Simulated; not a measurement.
# AlCu2Mn, a composed functional: a self-consistent calculation at fixed positions

Program: an electronic-structure code (development build), plane waves with its own PAW datasets. The cell is strained, with displaced atoms. It was generated, and needn't be a real material.

## Input

Lengths are in Å, energies in eV and positions fractional. Keys for the starting density, mixing and convergence are left out.

```yaml
crystal:
  lattice:
    - [0.078158, 2.967829, 2.993983]
    - [2.91651, 0.072391, 2.999749]
    - [3.026437, 3.083522, -0.037536]
  atoms:
    - { symbol: Al, position: [0.960251, 0.007865, 0.977839] }
    - { symbol: Cu, position: [0.178032, 0.368889, 0.249208], spin: 1.0 }
    - { symbol: Cu, position: [0.772685, 0.765845, 0.68237], spin: 1.0 }
    - { symbol: Mn, position: [0.467915, 0.531894, 0.477412], spin: 4.5 }
kpoints:
  mp_grid: { grid: [3, 3, 3], shift: [0, 0, 0] }
magnetization:
  spin_polarized: true
scf:
  occupations: { method: gaussian, width: 0.0174 }
hamiltonian:
  pseudopotentials: { kind: paw }
  xc:
    exchange: pbe
    correlation: pbe
    exx: [{ coeff: 0.151, omega: 1.1 }, { coeff: 0.054 }]
basis:
  ecutwfc: 420
```

## Result

The hybrid ran on the mesh above. Its free energy and density were then corrected to a 5×5×5 mesh, by adding the change that a PBE run showed between the two meshes.

- Free energy: -17685.0412 eV per cell, -4421.2603 eV per atom (its zero depends on the PAW datasets)
- Valence electrons: 56
- k-points at the start of the run: 14
- Spin: collinear
- Total spin moment of the cell: about 3.9 μB

Electrons near each atom are the smooth valence density's integral over a sphere (radii in Å: Al 1.40, Cu 1.40, Mn 1.40). The spheres may overlap, only waves up to 11 Å⁻¹ are summed, and the values aren't ionic charges. The spin moments are the program's own, from other spheres that don't overlap.

| Atom | Electrons | Spin moment, μB |
|---|---|---|
| Al 1 | 2.44 | -0.04 |
| Cu 2 | 18.99 | 0.07 |
| Cu 3 | 18.93 | 0.07 |
| Mn 4 | 14.41 | 3.62 |

Long-wave Fourier components of the smooth valence density, as its integral over the cell times exp(-iG·r), in electrons:

| h k l | d, Å | Re | Im |
|---|---|---|---|
| 0 0 1 | 3.541 | -16.7 | -2.87 |
| 1 1 1 | 3.483 | -3.06 | -1.71 |
| 0 1 0 | 3.368 | -19.0 | 6.20 |
| 1 0 0 | 3.360 | -1.17 | -0.63 |
| 1 1 0 | 3.015 | -17.3 | 7.94 |
| 1 0 1 | 2.985 | -16.9 | -6.83 |
| 0 1 1 | 2.928 | -13.6 | 4.61 |
| 1 1 2 | 2.160 | 29.1 | 5.72 |
| 0 1 -1 | 2.136 | 26.4 | -16.8 |
| 1 0 -1 | 2.111 | 28.4 | -0.79 |
| 2 1 1 | 2.107 | 30.8 | 5.00 |
| 1 2 1 | 2.090 | 25.3 | -9.60 |
| 1 -1 0 | 2.027 | 22.4 | 13.1 |
| 1 0 2 | 1.840 | -4.12 | -1.91 |

This state isn't known to be the ground state.
